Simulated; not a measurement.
# U2S2, revPBE: a self-consistent calculation at fixed positions

Program: an electronic-structure code (development build), plane waves with its own PAW datasets. The cell is a known structure type with other elements put in, at an estimated volume. It was generated, and needn't be a real material.

## Input

Lengths are in Å, energies in eV and positions fractional. Keys for the starting density, mixing and convergence are left out.

```yaml
crystal:
  lattice:
    - [0.0, 2.828967, 2.828967]
    - [2.828967, 0.0, 2.828967]
    - [5.657934, 5.657934, 0.0]
  atoms:
    - { symbol: U, position: [0.0, 0.0, 0.0], spin: 1.26, spin_axis: [0.0, 0.0, 1.0] }
    - { symbol: S, position: [0.25, 0.25, 0.125] }
    - { symbol: U, position: [0.0, 0.0, 0.5], spin: 1.26, spin_axis: [0.86603, 0.0, 0.5] }
    - { symbol: S, position: [0.25, 0.25, 0.625] }
kpoints:
  mp_grid: { grid: [6, 6, 3], shift: [0.0, 0.0, 0.0] }
magnetization:
  noncollinear: true
  spin_orbit: false
scf:
  occupations: { method: fermi_dirac }
hamiltonian:
  pseudopotentials: { kind: paw }
  xc: revpbe
basis:
  ecutwfc: 420
```

## Result

The moments were held by a constraint that the input above leaves out: spin_locking {"lock_directions": true}.

- Free energy: -30017.9333 eV per cell, -7504.4833 eV per atom (its zero depends on the PAW datasets)
- Energy extrapolated to zero smearing: -30017.7859 eV per cell
- Valence electrons: 40
- k-points at the start of the run: 108 (the crystal's symmetry wasn't imposed)
- Spin: spinor wavefunctions
- Total spin moment of the cell: about (3.2, 0.0, 5.5) μB

Electrons near each atom are the smooth valence density's integral over a sphere (radii in Å: U 1.40, S 1.32). The spheres may overlap, only waves up to 11 Å⁻¹ are summed, and the values aren't ionic charges. The spin moments are the program's own, under a smooth weight round each atom that overlaps its neighbours', so an atom can show some of a neighbour's spin and they needn't add up to the total.

| Atom | Electrons | Spin moment (x, y, z), μB |
|---|---|---|
| U 1 | 11.31 | 0.03, 0.00, 2.15 |
| S 2 | 6.08 | 0.06, 0.00, 0.22 |
| U 3 | 11.31 | 1.85, 0.00, 1.10 |
| S 4 | 6.08 | 0.16, 0.00, 0.16 |

Long-wave Fourier components of the smooth valence density, as the integral over the cell of the density times exp(-iG·r), in electrons:

| h k l | d, Å | Re | Im |
|---|---|---|---|
| 1 0 0 | 3.267 | 12.6 | -6.11 |
| 0 0 2 | 3.267 | 12.6 | -6.11 |
| 0 1 0 | 3.267 | 12.6 | -6.11 |
| 1 1 2 | 3.267 | 12.6 | 6.11 |
| 0 1 2 | 2.829 | 5.14 | 0.00 |
| 1 0 2 | 2.829 | 5.14 | 0.00 |
| 1 1 0 | 2.829 | 5.14 | 0.00 |
| 0 1 -2 | 2.000 | 5.88 | 0.00 |
| 1 0 -2 | 2.000 | 5.88 | 0.00 |
| 1 -1 0 | 2.000 | 5.88 | 0.00 |
| 1 1 4 | 2.000 | 5.88 | 0.00 |
| 1 2 2 | 2.000 | 5.88 | 0.00 |
| 2 1 2 | 2.000 | 5.88 | 0.00 |
| 1 0 4 | 1.706 | 1.88 | 0.46 |

An open f shell has many self-consistent states, and a run often ends in a higher one.
